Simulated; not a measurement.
# Ga4Se4, r2SCAN: a self-consistent calculation at fixed positions

Program: an electronic-structure code (development build), plane waves with its own PAW datasets. The cell is strained, with displaced atoms. It was generated, and needn't be a real material.

## Input

Lengths are in Å, energies in eV and positions fractional. Keys for the starting density, mixing and convergence are left out.

```yaml
crystal:
  lattice:
    - [1.75997, 3.086461, 0.040338]
    - [-1.811112, 3.115988, 0.038799]
    - [0.006547, 0.19432, 15.567325]
  atoms:
    - { symbol: Ga, position: [0.967596, 0.992039, 0.088847] }
    - { symbol: Ga, position: [0.995518, 0.964116, 0.923712] }
    - { symbol: Se, position: [0.425202, 0.315117, 0.650973] }
    - { symbol: Se, position: [0.275891, 0.366374, 0.34435] }
    - { symbol: Se, position: [0.748587, 0.618912, 0.1428] }
    - { symbol: Se, position: [0.69357, 0.670378, 0.843407] }
    - { symbol: Ga, position: [0.682137, 0.681358, 0.56727] }
    - { symbol: Ga, position: [0.671009, 0.613214, 0.415004] }
kpoints:
  mp_grid: { grid: [6, 6, 2], shift: [0.5, 0.0, 0.5] }
magnetization:
  spin_polarized: false
scf:
  occupations: { method: fermi_dirac }
  lower_state_search: "off"
hamiltonian:
  pseudopotentials: { kind: paw }
  xc: r2scan
basis:
  ecutwfc: 500
```

## Result

- Free energy: -37075.9614 eV per cell, -4634.4952 eV per atom (its zero depends on the PAW datasets)
- Energy extrapolated to zero smearing: -37075.9601 eV per cell
- Valence electrons: 116
- k-points at the start of the run: 36
- Spin: not polarised

Electrons near each atom are the smooth valence density's integral over a sphere (radii in Å: Ga 1.40, Se 1.40). The spheres may overlap, only waves up to 11 Å⁻¹ are summed, and the values aren't ionic charges.

| Atom | Electrons |
|---|---|
| Ga 1 | 12.81 |
| Ga 2 | 12.24 |
| Se 3 | 15.16 |
| Se 4 | 15.35 |
| Se 5 | 15.65 |
| Se 6 | 15.22 |
| Ga 7 | 12.23 |
| Ga 8 | 12.50 |

Long-wave Fourier components of the smooth valence density, as the integral over the cell of the density times exp(-iG·r), in electrons:

| h k l | d, Å | Re | Im |
|---|---|---|---|
| 0 0 1 | 15.564 | 0.09 | -1.55 |
| 0 0 2 | 7.782 | 6.61 | -0.47 |
| 0 0 3 | 5.188 | -1.88 | -2.67 |
| 0 0 4 | 3.891 | -55.2 | -4.60 |
| 0 1 0 | 3.117 | -18.2 | 15.9 |
| 0 0 5 | 3.113 | -4.89 | 6.45 |
| 1 1 0 | 3.100 | -12.7 | -8.32 |
| 1 0 0 | 3.072 | -5.61 | 24.2 |
| 0 1 1 | 3.063 | 22.2 | 15.9 |
| 1 1 1 | 3.055 | 15.4 | -0.09 |
| 0 1 -1 | 3.049 | 25.7 | 4.34 |
| 1 1 -1 | 3.026 | 21.0 | -5.94 |
| 1 0 1 | 3.022 | 24.1 | -0.53 |
| 1 0 -1 | 3.006 | 30.8 | 18.2 |

This state isn't known to be the ground state.
